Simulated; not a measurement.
# N2Ge2Ca6, PBE: a self-consistent calculation at fixed positions

Program: an electronic-structure code (development build), plane waves with its own PAW datasets. The cell is a slab in vacuum. It was generated, and needn't be a real material.

## Input

Lengths are in Å, energies in eV and positions fractional. Keys for the starting density, mixing and convergence are left out.

```yaml
crystal:
  lattice:
    - [4.715836, 0.0, 0.0]
    - [-0.198878, 4.900787, 0.0]
    - [0.0, 0.0, 21.172487]
  atoms:
    - { symbol: "N", position: [0.476172, 0.486472, 0.171686] }
    - { symbol: "N", position: [0.461628, 0.485145, 0.397121] }
    - { symbol: Ge, position: [0.994372, 0.00282, 0.057502] }
    - { symbol: Ge, position: [0.963831, 0.995439, 0.283834] }
    - { symbol: Ca, position: [0.979118, 0.484223, 0.169308] }
    - { symbol: Ca, position: [0.97676, 0.469395, 0.396168] }
    - { symbol: Ca, position: [0.470275, 0.997535, 0.165849] }
    - { symbol: Ca, position: [0.461208, 0.995074, 0.399663] }
    - { symbol: Ca, position: [0.490722, 0.497848, 0.056101] }
    - { symbol: Ca, position: [0.470815, 0.469202, 0.287297] }
kpoints:
  mp_grid: { grid: [4, 4, 1], shift: [0.0, 0.5, 0.0] }
magnetization:
  spin_polarized: false
scf:
  occupations: { method: methfessel_paxton, width: 0.0273 }
  lower_state_search: "off"
hamiltonian:
  pseudopotentials: { kind: paw }
  xc: pbe
basis:
  ecutwfc: 420
```

## Result

- Free energy: -20263.9153 eV per cell, -2026.3915 eV per atom (its zero depends on the PAW datasets)
- Energy extrapolated to zero smearing: -20263.9144 eV per cell
- Valence electrons: 98
- k-points at the start of the run: 8
- Spin: not polarised

Electrons near each atom are the smooth valence density's integral over a sphere (radii in Å: N 1.02, Ge 1.40, Ca 1.40). The spheres may overlap, only waves up to 11 Å⁻¹ are summed, and the values aren't ionic charges.

| Atom | Electrons |
|---|---|
| N 1 | 4.75 |
| N 2 | 4.72 |
| Ge 3 | 12.66 |
| Ge 4 | 12.74 |
| Ca 5 | 8.58 |
| Ca 6 | 8.57 |
| Ca 7 | 8.52 |
| Ca 8 | 8.49 |
| Ca 9 | 8.40 |
| Ca 10 | 8.57 |

Long-wave Fourier components of the smooth valence density, as its integral over the cell times exp(-iG·r), in electrons:

| h k l | d, Å | Re | Im |
|---|---|---|---|
| 0 0 1 | 21.172 | 9.40 | -67.7 |
| 0 0 2 | 10.586 | -9.16 | -2.69 |
| 0 0 3 | 7.058 | 9.39 | -22.1 |
| 0 0 4 | 5.293 | -11.3 | -6.47 |
| 0 1 0 | 4.901 | -0.19 | -4.15 |
| 0 1 1 | 4.774 | 1.88 | 1.68 |
| 0 1 -1 | 4.774 | 8.07 | -0.11 |
| 1 0 0 | 4.712 | -0.11 | -1.63 |
| 1 0 1 | 4.599 | 4.15 | 1.19 |
| 1 0 -1 | 4.599 | 5.58 | 0.16 |
| 0 1 2 | 4.447 | 1.78 | -1.29 |
| 0 1 -2 | 4.447 | -0.22 | 2.98 |
| 1 0 2 | 4.305 | 0.20 | -2.96 |
| 1 0 -2 | 4.305 | -0.34 | 0.45 |

This state isn't known to be the ground state.
